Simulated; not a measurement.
# Au3Cd3Ce2Yb, a composed functional: a self-consistent calculation at fixed positions

Program: an electronic-structure code (development build), plane waves with its own PAW datasets. The cell is a crystal's, with a point defect. It was generated, and needn't be a real material.

## Input

Lengths are in Å, energies in eV and positions fractional. Keys for the starting density, mixing and convergence are left out.

```yaml
crystal:
  lattice:
    - [7.795314, -0.106989, 0.162946]
    - [-3.990312, 7.015025, -0.006952]
    - [0.085335, 0.045064, 4.104018]
  atoms:
    - { symbol: Au, position: [0.006864, 0.03838, 0.989453] }
    - { symbol: Cd, position: [0.732993, 0.976701, 0.58107] }
    - { symbol: Cd, position: [0.243921, 0.243889, 0.546762] }
    - { symbol: Cd, position: [0.041387, 0.752082, 0.497456] }
    - { symbol: Au, position: [0.360802, 0.672138, 0.525173] }
    - { symbol: Au, position: [0.706175, 0.3999, 0.503922] }
    - { symbol: Ce, position: [0.427996, 0.00705, 0.009313] }
    - { symbol: Ce, position: [0.5751, 0.597109, 0.949348] }
    - { symbol: Yb, position: [0.965239, 0.376396, 0.051269] }
kpoints:
  mp_grid: { grid: [3, 3, 5], shift: [0.5, 0.0, 0.0] }
magnetization:
  spin_polarized: false
scf:
  occupations: { method: cold, width: 0.0306 }
  lower_state_search: "off"
hamiltonian:
  pseudopotentials: { kind: paw }
  xc: { exchange: rpw86, correlation: pbe }
basis:
  ecutwfc: 420
```

## Result

- Free energy: -91725.8907 eV per cell, -10191.7656 eV per atom (its zero depends on the PAW datasets)
- Energy extrapolated to zero smearing: -91725.8911 eV per cell
- Valence electrons: 165
- k-points at the start of the run: 23
- Spin: not polarised

Electrons near each atom are the smooth valence density's integral over a sphere (radii in Å: Au 1.40, Cd 1.40, Ce 1.40, Yb 1.40). The spheres may overlap, only waves up to 11 Å⁻¹ are summed, and the values aren't ionic charges.

| Atom | Electrons |
|---|---|
| Au 1 | 17.96 |
| Cd 2 | 18.95 |
| Cd 3 | 18.90 |
| Cd 4 | 18.79 |
| Au 5 | 17.96 |
| Au 6 | 17.92 |
| Ce 7 | 9.27 |
| Ce 8 | 9.37 |
| Yb 9 | 22.04 |

Long-wave Fourier components of the smooth valence density, as its integral over the cell times exp(-iG·r), in electrons:

| h k l | d, Å | Re | Im |
|---|---|---|---|
| 0 1 0 | 6.958 | -0.08 | -6.58 |
| 1 -1 0 | 6.878 | 1.55 | 12.0 |
| 1 0 0 | 6.717 | 22.0 | 2.71 |
| 0 0 1 | 4.101 | -28.0 | 11.5 |
| 1 -2 0 | 4.035 | 21.1 | 21.2 |
| 1 1 0 | 3.938 | 10.3 | -10.8 |
| 2 -1 0 | 3.894 | -1.06 | -20.0 |
| 1 0 1 | 3.576 | 17.0 | -2.81 |
| 0 1 1 | 3.568 | 2.49 | -9.37 |
| 1 -1 1 | 3.563 | -9.29 | 23.0 |
| 0 1 -1 | 3.498 | 8.32 | -27.5 |
| 1 -1 -1 | 3.482 | 4.05 | -0.03 |
| 0 2 0 | 3.479 | 0.96 | 10.9 |
| 2 -2 0 | 3.439 | -3.93 | 2.86 |

This state isn't known to be the ground state.
